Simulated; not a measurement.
# F6ZrVCl, PBE: a self-consistent calculation at fixed positions

Program: an electronic-structure code (development build), plane waves with its own PAW datasets. The cell is a crystal's, with a point defect. It was generated, and needn't be a real material.

## Input

Lengths are in Å, energies in eV and positions fractional. Keys for the starting density, mixing and convergence are left out.

```yaml
crystal:
  lattice:
    - [-0.116252, 4.767779, 4.647929]
    - [4.065258, 0.064321, 4.467355]
    - [4.064414, 4.586362, 0.065165]
  atoms:
    - { symbol: F, position: [0.244782, 0.748456, 0.249146] }
    - { symbol: F, position: [0.240937, 0.757545, 0.757564] }
    - { symbol: F, position: [0.747374, 0.251198, 0.749628] }
    - { symbol: F, position: [0.747712, 0.241596, 0.254512] }
    - { symbol: F, position: [0.250409, 0.244564, 0.746283] }
    - { symbol: F, position: [0.750977, 0.75873, 0.240538] }
    - { symbol: Zr, position: [0.993486, 0.001899, 0.999264] }
    - { symbol: V, position: [0.491602, 0.501677, 0.498745] }
    - { symbol: Cl, position: [0.219544, 0.287315, 0.227991] }
kpoints:
  mp_grid: { grid: [4, 4, 4], shift: [0.0, 0.0, 0.0] }
magnetization:
  spin_polarized: false
scf:
  occupations: { method: fermi_dirac }
  lower_state_search: "off"
hamiltonian:
  pseudopotentials: { kind: paw }
  xc: pbe
basis:
  ecutwfc: 420
```

## Result

- Free energy: -13031.0861 eV per cell, -1447.8985 eV per atom (its zero depends on the PAW datasets)
- Energy extrapolated to zero smearing: -13030.8427 eV per cell
- Valence electrons: 74
- k-points at the start of the run: 36
- Spin: not polarised

Electrons near each atom are the smooth valence density's integral over a sphere (radii in Å: F 0.96, Zr 1.40, V 1.40, Cl 1.28). The spheres may overlap, only waves up to 11 Å⁻¹ are summed, and the values aren't ionic charges.

| Atom | Electrons |
|---|---|
| F 1 | 6.62 |
| F 2 | 6.72 |
| F 3 | 6.63 |
| F 4 | 6.71 |
| F 5 | 6.64 |
| F 6 | 6.65 |
| Zr 7 | 9.71 |
| V 8 | 11.44 |
| Cl 9 | 6.07 |

Long-wave Fourier components of the smooth valence density, as its integral over the cell times exp(-iG·r), in electrons:

| h k l | d, Å | Re | Im |
|---|---|---|---|
| 1 0 0 | 5.274 | -0.39 | -5.86 |
| 1 1 1 | 5.085 | -1.34 | 5.44 |
| 0 0 1 | 5.011 | -0.78 | -5.61 |
| 0 1 0 | 5.009 | -2.10 | -5.48 |
| 1 0 1 | 4.639 | 25.7 | -0.68 |
| 1 1 0 | 4.519 | 25.2 | 1.90 |
| 0 1 1 | 4.121 | 24.6 | 1.29 |
| 2 1 1 | 3.326 | 7.16 | 2.05 |
| 0 1 -1 | 3.154 | 6.64 | -0.54 |
| 1 -1 0 | 3.121 | 6.46 | 1.81 |
| 1 0 -1 | 3.085 | 6.70 | 0.72 |
| 1 1 2 | 3.042 | 6.45 | 2.35 |
| 1 2 1 | 3.007 | 6.47 | 0.11 |
| 2 0 1 | 2.828 | -4.00 | 2.30 |

This state isn't known to be the ground state.
